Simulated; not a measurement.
# Ga3Mg3La3, r2SCAN with spin-orbit coupling: a self-consistent calculation at fixed positions

Program: an electronic-structure code (development build), plane waves with its own PAW datasets. The cell is a known structure type with other elements put in, at an estimated volume. It was generated, and needn't be a real material.

## Input

Lengths are in Å, energies in eV and positions fractional. Keys for the starting density, mixing and convergence are left out.

```yaml
crystal:
  lattice:
    - [3.847156, 6.663467, 0.0]
    - [-3.847156, 6.663467, 0.0]
    - [0.0, 0.0, 4.649094]
  atoms:
    - { symbol: Ga, position: [0.0, 0.0, 0.0] }
    - { symbol: Ga, position: [0.3333, 0.3334, 0.5] }
    - { symbol: Ga, position: [0.6667, 0.6666, 0.5] }
    - { symbol: Mg, position: [0.7572, 0.2428, 0.5] }
    - { symbol: Mg, position: [0.2428, 0.0, 0.5] }
    - { symbol: Mg, position: [0.0, 0.7572, 0.5] }
    - { symbol: La, position: [0.4224, 0.5776, 0.0] }
    - { symbol: La, position: [0.5776, 0.0, 0.0] }
    - { symbol: La, position: [0.0, 0.4224, 0.0] }
kpoints:
  mp_grid: { grid: [3, 3, 4], shift: [0.0, 0.0, 0.5] }
magnetization:
  noncollinear: true
  spin_orbit: true
scf:
  occupations: { method: fermi_dirac }
hamiltonian:
  pseudopotentials: { kind: paw_fr }
  xc: r2scan
basis:
  ecutwfc: 500
```

## Result

- Free energy: -35899.3277 eV per cell, -3988.8142 eV per atom (its zero depends on the PAW datasets)
- Energy extrapolated to zero smearing: -35899.2871 eV per cell
- Valence electrons: 102
- k-points at the start of the run: 8
- Spin: spinor wavefunctions, with every site's spin moment under 0.01 μB

Electrons near each atom are the smooth valence density's integral over a sphere (radii in Å: Ga 1.40, Mg 1.40, La 1.40). The spheres may overlap, only waves up to 11 Å⁻¹ are summed, and the values aren't ionic charges.

| Atom | Electrons |
|---|---|
| Ga 1 | 11.96 |
| Ga 2 | 12.03 |
| Ga 3 | 12.03 |
| Mg 4 | 8.87 |
| Mg 5 | 8.87 |
| Mg 6 | 8.87 |
| La 7 | 8.15 |
| La 8 | 8.16 |
| La 9 | 8.15 |

Long-wave Fourier components of the smooth valence density, as its integral over the cell times exp(-iG·r), in electrons:

| h k l | d, Å | Re | Im |
|---|---|---|---|
| 0 1 0 | 6.663 | 3.21 | 0.00 |
| 1 0 0 | 6.663 | 3.22 | 0.00 |
| 1 1 0 | 6.663 | 3.22 | 0.00 |
| 0 0 1 | 4.649 | -15.7 | 0.00 |
| 1 2 0 | 3.847 | 17.2 | -5.01 |
| 1 -1 0 | 3.847 | 17.2 | -5.01 |
| 2 1 0 | 3.847 | 17.2 | 5.01 |
| 0 1 1 | 3.813 | 7.78 | 0.00 |
| 0 1 -1 | 3.813 | 7.78 | 0.00 |
| 1 0 1 | 3.813 | 7.77 | 0.00 |
| 1 0 -1 | 3.813 | 7.77 | 0.00 |
| 1 1 1 | 3.813 | 7.77 | 0.00 |
| 1 1 -1 | 3.813 | 7.77 | 0.00 |
| 0 2 0 | 3.332 | 2.42 | 0.00 |

This state isn't known to be the ground state.
